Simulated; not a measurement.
# TeP2O8Rb, a composed functional: a self-consistent calculation at fixed positions

Program: an electronic-structure code (development build), plane waves with its own PAW datasets. The cell is a known structure type with other elements put in, at an estimated volume. It was generated, and needn't be a real material.

## Input

Lengths are in Å, energies in eV and positions fractional. Keys for the starting density, mixing and convergence are left out.

```yaml
crystal:
  lattice:
    - [4.90466, 0.0, 0.0]
    - [-2.45233, 4.247564, 0.0]
    - [0.0, 0.0, 9.379098]
  atoms:
    - { symbol: Te, position: [0.0, 0.0, 0.5] }
    - { symbol: P, position: [0.33333, 0.66667, 0.6881] }
    - { symbol: P, position: [0.66667, 0.33333, 0.3119] }
    - { symbol: O, position: [0.33333, 0.66667, 0.848] }
    - { symbol: O, position: [0.66667, 0.33333, 0.152] }
    - { symbol: O, position: [0.351, 0.056, 0.3754] }
    - { symbol: O, position: [0.944, 0.295, 0.3754] }
    - { symbol: O, position: [0.705, 0.649, 0.3754] }
    - { symbol: O, position: [0.649, 0.944, 0.6246] }
    - { symbol: O, position: [0.056, 0.705, 0.6246] }
    - { symbol: O, position: [0.295, 0.351, 0.6246] }
    - { symbol: Rb, position: [0.0, 0.0, 0.0] }
kpoints:
  mp_grid: { grid: [4, 4, 2], shift: [0.0, 0.0, 0.0] }
magnetization:
  spin_polarized: false
scf:
  occupations: { method: gaussian, width: 0.0117 }
  lower_state_search: "off"
hamiltonian:
  pseudopotentials: { kind: paw }
  xc: { exchange: r2scan, correlation: pbe }
basis:
  ecutwfc: 500
```

## Result

- Free energy: -16341.4883 eV per cell, -1361.7907 eV per atom (its zero depends on the PAW datasets)
- Energy extrapolated to zero smearing: -16341.4867 eV per cell
- Valence electrons: 83
- k-points at the start of the run: 8
- Spin: not polarised

Electrons near each atom are the smooth valence density's integral over a sphere (radii in Å: Te 1.40, P 1.39, O 0.95, Rb 1.40). The spheres may overlap, only waves up to 11 Å⁻¹ are summed, and the values aren't ionic charges.

| Atom | Electrons |
|---|---|
| Te 1 | 14.69 |
| P 2 | 9.28 |
| P 3 | 9.28 |
| O 4 | 5.91 |
| O 5 | 5.91 |
| O 6 | 5.96 |
| O 7 | 5.96 |
| O 8 | 5.96 |
| O 9 | 5.96 |
| O 10 | 5.96 |
| O 11 | 5.96 |
| Rb 12 | 7.45 |

Long-wave Fourier components of the smooth valence density, as its integral over the cell times exp(-iG·r), in electrons:

| h k l | d, Å | Re | Im |
|---|---|---|---|
| 0 0 1 | 9.379 | -28.0 | 0.00 |
| 0 0 2 | 4.689 | 10.6 | 0.00 |
| 0 1 0 | 4.248 | 9.98 | 0.00 |
| 1 0 0 | 4.248 | 9.98 | 0.00 |
| 1 -1 0 | 4.248 | 9.98 | 0.00 |
| 0 1 1 | 3.869 | -22.6 | 0.00 |
| 0 1 -1 | 3.869 | 6.57 | 0.00 |
| 1 0 1 | 3.869 | 6.57 | 0.00 |
| 1 0 -1 | 3.869 | -22.6 | 0.00 |
| 1 -1 1 | 3.869 | -22.6 | 0.00 |
| 1 -1 -1 | 3.869 | 6.57 | 0.00 |
| 0 1 2 | 3.148 | 15.4 | 0.00 |
| 0 1 -2 | 3.148 | 17.8 | 0.00 |
| 1 0 2 | 3.148 | 17.8 | 0.00 |

This state isn't known to be the ground state.
